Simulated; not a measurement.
# P2Ag6Se6, PBEsol: a self-consistent calculation at fixed positions

Program: an electronic-structure code (development build), plane waves with its own PAW datasets. The cell is a known structure type with other elements put in, at an estimated volume. It was generated, and needn't be a real material.

## Input

Lengths are in Å, energies in eV and positions fractional. Keys for the starting density, mixing and convergence are left out.

```yaml
crystal:
  lattice:
    - [5.667255, 3.271991, 2.928846]
    - [-5.667255, 3.271991, 2.928846]
    - [0.0, -6.543982, 2.928846]
  atoms:
    - { symbol: P, position: [0.0, 0.0, 0.0] }
    - { symbol: P, position: [0.5, 0.5, 0.5] }
    - { symbol: Ag, position: [0.4789, 0.2835, 0.9216] }
    - { symbol: Ag, position: [0.9216, 0.4789, 0.2835] }
    - { symbol: Ag, position: [0.2835, 0.9216, 0.4789] }
    - { symbol: Ag, position: [0.4216, 0.7835, 0.9789] }
    - { symbol: Ag, position: [0.7835, 0.9789, 0.4216] }
    - { symbol: Ag, position: [0.9789, 0.4216, 0.7835] }
    - { symbol: Se, position: [0.5819, 0.2462, 0.2717] }
    - { symbol: Se, position: [0.2717, 0.5819, 0.2462] }
    - { symbol: Se, position: [0.2462, 0.2717, 0.5819] }
    - { symbol: Se, position: [0.7717, 0.7462, 0.0819] }
    - { symbol: Se, position: [0.7462, 0.0819, 0.7717] }
    - { symbol: Se, position: [0.0819, 0.7717, 0.7462] }
kpoints:
  mp_grid: { grid: [3, 3, 3], shift: [0.0, 0.0, 0.0] }
magnetization:
  spin_polarized: false
scf:
  occupations: { method: fermi_dirac }
  lower_state_search: "off"
hamiltonian:
  pseudopotentials: { kind: paw }
  xc: pbesol
basis:
  ecutwfc: 420
```

## Result

- Free energy: -79158.6145 eV per cell, -5654.1868 eV per atom (its zero depends on the PAW datasets)
- Energy extrapolated to zero smearing: -79158.6125 eV per cell
- Valence electrons: 220
- k-points at the start of the run: 6
- Spin: not polarised

Electrons near each atom are the smooth valence density's integral over a sphere (radii in Å: P 1.39, Ag 1.40, Se 1.40). The spheres may overlap, only waves up to 11 Å⁻¹ are summed, and the values aren't ionic charges.

| Atom | Electrons |
|---|---|
| P 1 | 4.23 |
| P 2 | 4.23 |
| Ag 3 | 18.02 |
| Ag 4 | 18.02 |
| Ag 5 | 18.02 |
| Ag 6 | 18.02 |
| Ag 7 | 18.02 |
| Ag 8 | 18.02 |
| Se 9 | 15.01 |
| Se 10 | 15.01 |
| Se 11 | 15.01 |
| Se 12 | 15.01 |
| Se 13 | 15.01 |
| Se 14 | 15.01 |

Long-wave Fourier components of the smooth valence density, as its integral over the cell times exp(-iG·r), in electrons:

| h k l | d, Å | Re | Im |
|---|---|---|---|
| 0 1 -1 | 5.667 | -31.4 | 0.00 |
| 1 0 -1 | 5.667 | -31.4 | 0.00 |
| 1 -1 0 | 5.667 | -31.4 | 0.00 |
| 0 1 1 | 4.010 | -6.22 | 28.7 |
| 1 0 1 | 4.010 | -6.22 | 28.7 |
| 1 1 0 | 4.010 | -6.22 | 28.7 |
| 0 1 -2 | 3.418 | 27.9 | 12.7 |
| 2 0 -1 | 3.418 | 27.9 | -12.7 |
| 0 2 -1 | 3.418 | -27.9 | 12.7 |
| 1 0 -2 | 3.418 | -27.9 | -12.7 |
| 2 -1 0 | 3.418 | -27.9 | 12.7 |
| 1 -2 0 | 3.418 | 27.9 | 12.7 |
| 0 0 2 | 3.273 | -13.0 | 25.8 |
| 0 2 0 | 3.273 | -13.0 | 25.8 |

This state isn't known to be the ground state.
